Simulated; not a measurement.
# Se4K2Nb2, PBE: a self-consistent calculation at fixed positions

Program: an electronic-structure code (development build), plane waves with its own PAW datasets. The cell is a known structure type with other elements put in, then strained and with its atoms displaced. It was generated, and needn't be a real material.

## Input

Lengths are in Å, energies in eV and positions fractional. Keys for the starting density, mixing and convergence are left out.

```yaml
crystal:
  lattice:
    - [1.645035, 2.92087, 0.060625]
    - [-1.696192, 2.950405, -0.106131]
    - [0.808605, -0.1274, 17.169156]
  atoms:
    - { symbol: Se, position: [0.419161, 0.234196, 0.152117] }
    - { symbol: Se, position: [0.663418, 0.665046, 0.643514] }
    - { symbol: Se, position: [0.352466, 0.330139, 0.345053] }
    - { symbol: Se, position: [0.770141, 0.703232, 0.84728] }
    - { symbol: K, position: [0.091719, 0.009436, 0.9941] }
    - { symbol: K, position: [0.963659, 0.023704, 0.47787] }
    - { symbol: Nb, position: [0.961297, 0.969486, 0.248948] }
    - { symbol: Nb, position: [0.946443, 0.011778, 0.754895] }
kpoints:
  mp_grid: { grid: [6, 6, 1], shift: [0.0, 0.0, 0.5] }
magnetization:
  spin_polarized: false
scf:
  occupations: { method: fermi_dirac }
  lower_state_search: "off"
hamiltonian:
  pseudopotentials: { kind: paw }
  xc: pbe
basis:
  ecutwfc: 420
```

## Result

- Free energy: -34060.4644 eV per cell, -4257.5581 eV per atom (its zero depends on the PAW datasets)
- Energy extrapolated to zero smearing: -34060.4422 eV per cell
- Valence electrons: 108
- k-points at the start of the run: 20
- Spin: not polarised

Electrons near each atom are the smooth valence density's integral over a sphere (radii in Å: Se 1.40, K 1.40, Nb 1.40). The spheres may overlap, only waves up to 11 Å⁻¹ are summed, and the values aren't ionic charges.

| Atom | Electrons |
|---|---|
| Se 1 | 15.33 |
| Se 2 | 15.08 |
| Se 3 | 15.43 |
| Se 4 | 15.53 |
| K 5 | 7.93 |
| K 6 | 7.94 |
| Nb 7 | 11.67 |
| Nb 8 | 11.63 |

Long-wave Fourier components of the smooth valence density, as its integral over the cell times exp(-iG·r), in electrons:

| h k l | d, Å | Re | Im |
|---|---|---|---|
| 0 0 1 | 17.106 | 0.04 | -1.52 |
| 0 0 2 | 8.553 | -27.2 | 2.69 |
| 0 0 3 | 5.702 | -1.24 | 0.67 |
| 0 0 4 | 4.277 | -11.5 | 0.24 |
| 0 0 5 | 3.421 | 5.01 | -2.49 |
| 1 1 0 | 2.935 | -4.98 | 9.40 |
| 0 1 -1 | 2.920 | 36.0 | 3.56 |
| 0 1 0 | 2.917 | 10.2 | -0.86 |
| 1 1 -1 | 2.900 | -29.9 | 5.33 |
| 1 1 1 | 2.886 | 20.5 | -3.02 |
| 1 0 0 | 2.876 | 1.37 | 8.11 |
| 1 0 1 | 2.872 | -25.3 | 7.62 |
| 0 0 6 | 2.851 | 29.3 | 9.23 |
| 0 1 -2 | 2.841 | 2.28 | 1.03 |

This state isn't known to be the ground state.
